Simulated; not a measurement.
# Si2Hf2S2, PBE: a self-consistent calculation at fixed positions

Program: an electronic-structure code (development build), plane waves with its own PAW datasets. The cell is a known structure type with other elements put in, then strained and with its atoms displaced. It was generated, and needn't be a real material.

## Input

Lengths are in Å, energies in eV and positions fractional. Keys for the starting density, mixing and convergence are left out.

```yaml
crystal:
  lattice:
    - [3.624409, 0.012994, -0.036411]
    - [0.012994, 3.466114, 0.012022]
    - [-0.080084, 0.026442, 7.907161]
  atoms:
    - { symbol: Si, position: [0.962432, 0.034191, 0.996567] }
    - { symbol: Si, position: [0.58452, 0.46726, 0.991338] }
    - { symbol: Hf, position: [0.045016, 0.525361, 0.284407] }
    - { symbol: Hf, position: [0.489884, 0.007759, 0.742593] }
    - { symbol: S, position: [0.972258, 0.503972, 0.624006] }
    - { symbol: S, position: [0.525466, 0.992191, 0.395668] }
kpoints:
  mp_grid: { grid: [5, 5, 3], shift: [0.0, 0.5, 0.5] }
magnetization:
  spin_polarized: false
scf:
  occupations: { method: fermi_dirac }
  lower_state_search: "off"
hamiltonian:
  pseudopotentials: { kind: paw }
  xc: pbe
basis:
  ecutwfc: 420
```

## Result

- Free energy: -34523.7451 eV per cell, -5753.9575 eV per atom (its zero depends on the PAW datasets)
- Energy extrapolated to zero smearing: -34523.7323 eV per cell
- Valence electrons: 72
- k-points at the start of the run: 38
- Spin: not polarised

Electrons near each atom are the smooth valence density's integral over a sphere (radii in Å: Si 1.40, Hf 1.40, S 1.32). The spheres may overlap, only waves up to 11 Å⁻¹ are summed, and the values aren't ionic charges.

| Atom | Electrons |
|---|---|
| Si 1 | 3.92 |
| Si 2 | 3.94 |
| Hf 3 | 23.98 |
| Hf 4 | 24.15 |
| S 5 | 5.51 |
| S 6 | 5.52 |

Long-wave Fourier components of the smooth valence density, as the integral over the cell of the density times exp(-iG·r), in electrons:

| h k l | d, Å | Re | Im |
|---|---|---|---|
| 0 0 1 | 7.906 | -7.57 | 1.30 |
| 0 0 2 | 3.953 | -33.5 | 6.77 |
| 1 0 0 | 3.624 | -0.60 | -4.19 |
| 0 1 0 | 3.466 | 0.26 | 1.64 |
| 1 0 -1 | 3.320 | 1.46 | 33.3 |
| 1 0 1 | 3.269 | -6.50 | -30.1 |
| 0 1 1 | 3.182 | 6.52 | 30.2 |
| 0 1 -1 | 3.166 | -0.98 | -32.8 |
| 1 0 -2 | 2.699 | -0.23 | 2.18 |
| 1 0 2 | 2.645 | 3.33 | 9.43 |
| 0 0 3 | 2.635 | 15.2 | -3.26 |
| 0 1 2 | 2.615 | -2.21 | -5.80 |
| 0 1 -2 | 2.597 | 0.07 | 2.22 |
| 1 1 0 | 2.514 | -31.4 | 6.05 |

This state isn't known to be the ground state.
